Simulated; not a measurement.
# SeBi2O2, r2SCAN: a self-consistent calculation at fixed positions

Program: an electronic-structure code (development build), plane waves with its own PAW datasets. The cell is a known structure type with other elements put in, at an estimated volume, with no exact symmetry. It was generated, and needn't be a real material.

## Input

Lengths are in Å, energies in eV and positions fractional. Keys for the starting density, mixing and convergence are left out.

```yaml
crystal:
  lattice:
    - [0.09338596, 4.04855877, -0.11917378]
    - [3.96281376, 0.09338596, 0.05376906]
    - [1.94371622, 2.25800285, -6.67807154]
  atoms:
    - { symbol: Se, position: [0.009119, 0.994584, 0.002415] }
    - { symbol: Bi, position: [0.365327, 0.339358, 0.287881] }
    - { symbol: Bi, position: [0.635613, 0.645114, 0.711603] }
    - { symbol: O, position: [0.501792, 0.994067, 0.001343] }
    - { symbol: O, position: [0.996181, 0.496517, 0.993981] }
kpoints:
  mp_grid: { grid: [5, 5, 3], shift: [0.0, 0.5, 0.0] }
magnetization:
  spin_polarized: false
scf:
  occupations: { method: fermi_dirac }
hamiltonian:
  pseudopotentials: { kind: paw }
  xc: r2scan
basis:
  ecutwfc: 500
```

## Result

- Free energy: -31431.2642 eV per cell, -6286.2528 eV per atom (its zero depends on the PAW datasets)
- Energy extrapolated to zero smearing: -31431.2307 eV per cell
- Valence electrons: 58
- k-points at the start of the run: 38
- Spin: not polarised

Electrons near each atom are the smooth valence density's integral over a sphere (radii in Å: Se 1.40, Bi 1.40, O 0.95). The spheres may overlap, only waves up to 11 Å⁻¹ are summed, and the values aren't ionic charges.

| Atom | Electrons |
|---|---|
| Se 1 | 15.34 |
| Bi 2 | 12.53 |
| Bi 3 | 12.52 |
| O 4 | 5.64 |
| O 5 | 5.67 |

Long-wave Fourier components of the smooth valence density, as the integral over the cell of the density times exp(-iG·r), in electrons:

| h k l | d, Å | Re | Im |
|---|---|---|---|
| 0 0 1 | 6.635 | 19.7 | -0.07 |
| 1 0 1 | 3.929 | 1.11 | -0.46 |
| 0 1 0 | 3.823 | 1.22 | -0.05 |
| 1 0 0 | 3.804 | -0.51 | -0.48 |
| 0 1 1 | 3.764 | -0.41 | -0.55 |
| 0 0 2 | 3.317 | 5.31 | -0.11 |
| 1 0 2 | 3.074 | 25.7 | -0.36 |
| 0 1 -1 | 2.992 | 25.1 | 1.48 |
| 0 1 2 | 2.909 | 23.8 | 0.40 |
| 1 0 -1 | 2.900 | 23.8 | -0.54 |
| 1 1 1 | 2.897 | 16.9 | -0.13 |
| 1 -1 0 | 2.762 | 15.9 | -1.47 |
| 1 1 2 | 2.676 | -1.41 | -1.23 |
| 1 1 0 | 2.635 | -1.36 | -0.66 |

This state isn't known to be the ground state.
